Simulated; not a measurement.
# Ni2Cs2S4, a composed functional: a self-consistent calculation at fixed positions

Program: an electronic-structure code (development build), plane waves with its own PAW datasets. The cell is a known structure type with other elements put in, at an estimated volume. It was generated, and needn't be a real material.

## Input

Lengths are in Å, energies in eV and positions fractional. Keys for the starting density, mixing and convergence are left out.

```yaml
crystal:
  lattice:
    - [3.59364588, 5.80812025, 0.0]
    - [3.59364588, -5.80812025, 0.0]
    - [2.05307194, 0.0, -5.03091455]
  atoms:
    - { symbol: Ni, position: [0.0, 0.0, 0.75] }
    - { symbol: Ni, position: [0.0, 0.0, 0.25] }
    - { symbol: Cs, position: [0.354, 0.646, 0.75] }
    - { symbol: Cs, position: [0.646, 0.354, 0.25] }
    - { symbol: S, position: [0.299, 0.079, 0.93] }
    - { symbol: S, position: [0.921, 0.701, 0.57] }
    - { symbol: S, position: [0.701, 0.921, 0.07] }
    - { symbol: S, position: [0.079, 0.299, 0.43] }
kpoints:
  mp_grid: { grid: [3, 3, 4], shift: [0.5, 0.5, 0.5] }
magnetization:
  spin_polarized: false
scf:
  occupations: { method: fermi_dirac }
  lower_state_search: "off"
hamiltonian:
  pseudopotentials: { kind: paw }
  xc: { exchange: slater, correlation: vwn5 }
basis:
  ecutwfc: 420
```

## Result

- Free energy: -26041.8155 eV per cell, -3255.2269 eV per atom (its zero depends on the PAW datasets)
- Energy extrapolated to zero smearing: -26041.6944 eV per cell
- Valence electrons: 78
- k-points at the start of the run: 12
- Spin: not polarised

Electrons near each atom are the smooth valence density's integral over a sphere (radii in Å: Ni 1.38, Cs 1.40, S 1.32). The spheres may overlap, only waves up to 11 Å⁻¹ are summed, and the values aren't ionic charges.

| Atom | Electrons |
|---|---|
| Ni 1 | 17.88 |
| Ni 2 | 17.88 |
| Cs 3 | 6.68 |
| Cs 4 | 6.68 |
| S 5 | 5.24 |
| S 6 | 5.24 |
| S 7 | 5.24 |
| S 8 | 5.24 |

Long-wave Fourier components of the smooth valence density, as its integral over the cell times exp(-iG·r), in electrons:

| h k l | d, Å | Re | Im |
|---|---|---|---|
| 1 -1 0 | 5.808 | 33.3 | 0.00 |
| 0 1 0 | 5.774 | 30.7 | 0.00 |
| 1 0 0 | 5.774 | 30.7 | 0.00 |
| 0 1 1 | 4.616 | -1.18 | 0.00 |
| 1 0 1 | 4.616 | 1.18 | 0.00 |
| 1 -1 1 | 3.803 | -2.48 | 0.00 |
| 1 -1 -1 | 3.803 | 2.48 | 0.00 |
| 1 -2 0 | 3.347 | 32.7 | 0.00 |
| 2 -1 0 | 3.347 | 32.7 | 0.00 |
| 1 1 0 | 3.327 | 26.8 | 0.00 |
| 0 1 -1 | 3.296 | 13.4 | 0.00 |
| 1 0 -1 | 3.296 | -13.4 | 0.00 |
| 1 -2 -1 | 3.068 | 4.07 | 0.00 |
| 2 -1 1 | 3.068 | -4.07 | 0.00 |

This state isn't known to be the ground state.
